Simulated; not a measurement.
# O8P2Br2Sn4, r2SCAN: a self-consistent calculation at fixed positions

Program: an electronic-structure code (development build), plane waves with its own PAW datasets. The cell is a known structure type with other elements put in, at an estimated volume. It was generated, and needn't be a real material.

## Input

Lengths are in Å, energies in eV and positions fractional. Keys for the starting density, mixing and convergence are left out.

```yaml
crystal:
  lattice:
    - [-13.917232, 0.0, 0.0]
    - [0.0, 0.0, 4.879266]
    - [0.0, 4.463911, 2.439633]
  atoms:
    - { symbol: O, position: [0.838, 0.296, 0.6] }
    - { symbol: O, position: [0.162, 0.896, 0.4] }
    - { symbol: O, position: [0.662, 0.296, 0.6] }
    - { symbol: O, position: [0.338, 0.896, 0.4] }
    - { symbol: O, position: [0.75, 0.945, 0.074] }
    - { symbol: O, position: [0.25, 0.019, 0.926] }
    - { symbol: P, position: [0.75, 0.043, 0.73] }
    - { symbol: P, position: [0.25, 0.773, 0.27] }
    - { symbol: Br, position: [0.0, 0.5, 0.0] }
    - { symbol: Br, position: [0.5, 0.5, 0.0] }
    - { symbol: O, position: [0.75, 0.767, 0.652] }
    - { symbol: O, position: [0.25, 0.419, 0.348] }
    - { symbol: Sn, position: [0.8864, 0.8089, 0.3822] }
    - { symbol: Sn, position: [0.1136, 0.1911, 0.6178] }
    - { symbol: Sn, position: [0.6136, 0.8089, 0.3822] }
    - { symbol: Sn, position: [0.3864, 0.1911, 0.6178] }
kpoints:
  mp_grid: { grid: [2, 4, 4], shift: [0.0, 0.0, 0.5] }
magnetization:
  spin_polarized: false
scf:
  occupations: { method: fermi_dirac }
  lower_state_search: "off"
hamiltonian:
  pseudopotentials: { kind: paw }
  xc: r2scan
basis:
  ecutwfc: 500
```

## Result

- Free energy: -35811.5490 eV per cell, -2238.2218 eV per atom (its zero depends on the PAW datasets)
- Energy extrapolated to zero smearing: -35811.5490 eV per cell
- Valence electrons: 128
- k-points at the start of the run: 12
- Spin: not polarised

Electrons near each atom are the smooth valence density's integral over a sphere (radii in Å: O 0.95, P 1.39, Br 1.40, Sn 1.40). The spheres may overlap, only waves up to 11 Å⁻¹ are summed, and the values aren't ionic charges.

| Atom | Electrons |
|---|---|
| O 1 | 5.79 |
| O 2 | 5.79 |
| O 3 | 5.79 |
| O 4 | 5.79 |
| O 5 | 5.87 |
| O 6 | 5.87 |
| P 7 | 8.44 |
| P 8 | 8.44 |
| Br 9 | 6.07 |
| Br 10 | 6.07 |
| O 11 | 5.87 |
| O 12 | 5.87 |
| Sn 13 | 11.93 |
| Sn 14 | 11.93 |
| Sn 15 | 11.93 |
| Sn 16 | 11.93 |

Long-wave Fourier components of the smooth valence density, as its integral over the cell times exp(-iG·r), in electrons:

| h k l | d, Å | Re | Im |
|---|---|---|---|
| 2 0 0 | 6.959 | -21.9 | 0.00 |
| 0 0 1 | 4.464 | -35.8 | 0.00 |
| 0 1 0 | 4.282 | 20.1 | 1.81 |
| 0 1 1 | 4.282 | 20.1 | 1.81 |
| 1 0 1 | 4.251 | -1.71 | 0.00 |
| 1 0 -1 | 4.251 | 1.71 | 0.00 |
| 1 1 0 | 4.092 | -17.0 | -2.82 |
| 1 1 1 | 4.092 | 17.0 | 2.82 |
| 1 -1 0 | 4.092 | 17.0 | -2.82 |
| 1 -1 -1 | 4.092 | -17.0 | 2.82 |
| 2 0 1 | 3.757 | 8.60 | 0.00 |
| 2 0 -1 | 3.757 | 8.60 | 0.00 |
| 2 1 0 | 3.647 | -16.2 | -3.52 |
| 2 1 1 | 3.647 | -16.2 | -3.52 |

This state isn't known to be the ground state.
